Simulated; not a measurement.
# CuI, a composed functional: a self-consistent calculation at fixed positions

Program: an electronic-structure code (development build), plane waves with its own PAW datasets. The cell matches entry 9013920 of the Crystallography Open Database, at 0.992 times its volume per atom.

## Input

Lengths are in Å, energies in eV and positions fractional. Keys for the starting density, mixing and convergence are left out.

```yaml
crystal:
  lattice:
    - [0.0, 3.01865638, 3.01865638]
    - [3.01865638, 0.0, 3.01865638]
    - [3.01865638, 3.01865638, 0.0]
  atoms:
    - { symbol: Cu, position: [0.0, 0.0, 0.0], spin: 1.0 }
    - { symbol: I, position: [0.25, 0.25, 0.25] }
kpoints:
  mp_grid: { grid: [3, 3, 3], shift: [0, 0, 0] }
magnetization:
  spin_polarized: true
scf:
  occupations: { method: cold, width: 0.0548 }
hamiltonian:
  pseudopotentials: { kind: paw }
  xc:
    exchange: hjs_pbesol
    correlation: pbesol
    exx: { coeff: 0.28, omega: 0.294 }
basis:
  ecutwfc: 420
```

## Result

The hybrid ran on the mesh above. Its free energy and density were then corrected to a 5×5×5 mesh, by adding the change that a PBEsol run showed between the two meshes.

- Free energy: -14061.7297 eV per cell, -7030.8648 eV per atom (its zero depends on the PAW datasets)
- Valence electrons: 36
- k-points at the start of the run: 4
- Spin: collinear, with every site's spin moment under 0.01 μB

Electrons near each atom are the smooth valence density's integral over a sphere (radii in Å: Cu 1.40, I 1.40). The spheres may overlap, only waves up to 11 Å⁻¹ are summed, and the values aren't ionic charges.

| Atom | Electrons |
|---|---|
| Cu 1 | 18.49 |
| I 2 | 15.23 |

Long-wave Fourier components of the smooth valence density, as its integral over the cell times exp(-iG·r), in electrons:

| h k l | d, Å | Re | Im |
|---|---|---|---|
| 0 0 1 | 3.486 | 15.5 | -11.3 |
| 0 1 0 | 3.486 | 15.5 | -11.3 |
| 1 0 0 | 3.486 | 15.5 | -11.3 |
| 1 1 1 | 3.486 | 15.5 | 11.3 |
| 0 1 1 | 3.019 | 4.53 | 0.00 |
| 1 0 1 | 3.019 | 4.53 | 0.00 |
| 1 1 0 | 3.019 | 4.53 | 0.00 |
| 0 1 -1 | 2.135 | 19.1 | 0.00 |
| 1 0 -1 | 2.135 | 19.1 | 0.00 |
| 1 1 2 | 2.135 | 19.1 | 0.00 |
| 1 2 1 | 2.135 | 19.1 | 0.00 |
| 1 -1 0 | 2.135 | 19.1 | 0.00 |
| 2 1 1 | 2.135 | 19.1 | 0.00 |
| 0 1 2 | 1.820 | 10.6 | 5.66 |

This state isn't known to be the ground state.
